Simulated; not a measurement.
# MgCd2, r2SCAN: a self-consistent calculation at fixed positions

Program: an electronic-structure code (development build), plane waves with its own PAW datasets. The cell is a known structure type with other elements put in, then strained and with its atoms displaced. It was generated, and needn't be a real material.

## Input

Lengths are in Å, energies in eV and positions fractional. Keys for the starting density, mixing and convergence are left out.

```yaml
crystal:
  lattice:
    - [3.483523, 0.029997, -0.018216]
    - [-1.715783, 2.99748, -0.003323]
    - [-0.030272, -0.023854, 5.678496]
  atoms:
    - { symbol: Mg, position: [0.981815, 0.98204, 0.005647] }
    - { symbol: Cd, position: [0.335312, 0.701817, 0.263015] }
    - { symbol: Cd, position: [0.702031, 0.337816, 0.770221] }
kpoints:
  mp_grid: { grid: [6, 6, 3], shift: [0.5, 0.5, 0.5] }
magnetization:
  spin_polarized: false
scf:
  occupations: { method: gaussian, width: 0.069 }
  lower_state_search: "off"
hamiltonian:
  pseudopotentials: { kind: paw }
  xc: r2scan
basis:
  ecutwfc: 500
```

## Result

- Free energy: -18459.6691 eV per cell, -6153.2230 eV per atom (its zero depends on the PAW datasets)
- Energy extrapolated to zero smearing: -18459.6675 eV per cell
- Valence electrons: 50
- k-points at the start of the run: 54
- Spin: not polarised

Electrons near each atom are the smooth valence density's integral over a sphere (radii in Å: Mg 1.40, Cd 1.40). The spheres may overlap, only waves up to 11 Å⁻¹ are summed, and the values aren't ionic charges.

| Atom | Electrons |
|---|---|
| Mg 1 | 9.75 |
| Cd 2 | 18.91 |
| Cd 3 | 18.97 |

Long-wave Fourier components of the smooth valence density, as its integral over the cell times exp(-iG·r), in electrons:

| h k l | d, Å | Re | Im |
|---|---|---|---|
| 0 0 1 | 5.678 | 9.64 | -0.40 |
| 1 0 0 | 3.038 | -3.83 | 2.11 |
| 0 1 0 | 3.012 | -4.01 | 2.20 |
| 1 -1 0 | 2.993 | -10.7 | -0.12 |
| 0 0 2 | 2.839 | -18.4 | 4.87 |
| 1 0 -1 | 2.694 | 29.0 | 0.71 |
| 0 1 -1 | 2.670 | -16.1 | 1.45 |
| 1 0 1 | 2.664 | -15.5 | 5.55 |
| 1 -1 -1 | 2.653 | -12.0 | -1.85 |
| 0 1 1 | 2.652 | 28.1 | -4.48 |
| 1 -1 1 | 2.642 | 24.4 | -1.96 |
| 1 0 -2 | 2.088 | 14.5 | 1.89 |
| 0 1 -2 | 2.075 | 12.8 | 1.66 |
| 1 -1 -2 | 2.065 | 17.5 | 2.98 |

This state isn't known to be the ground state.
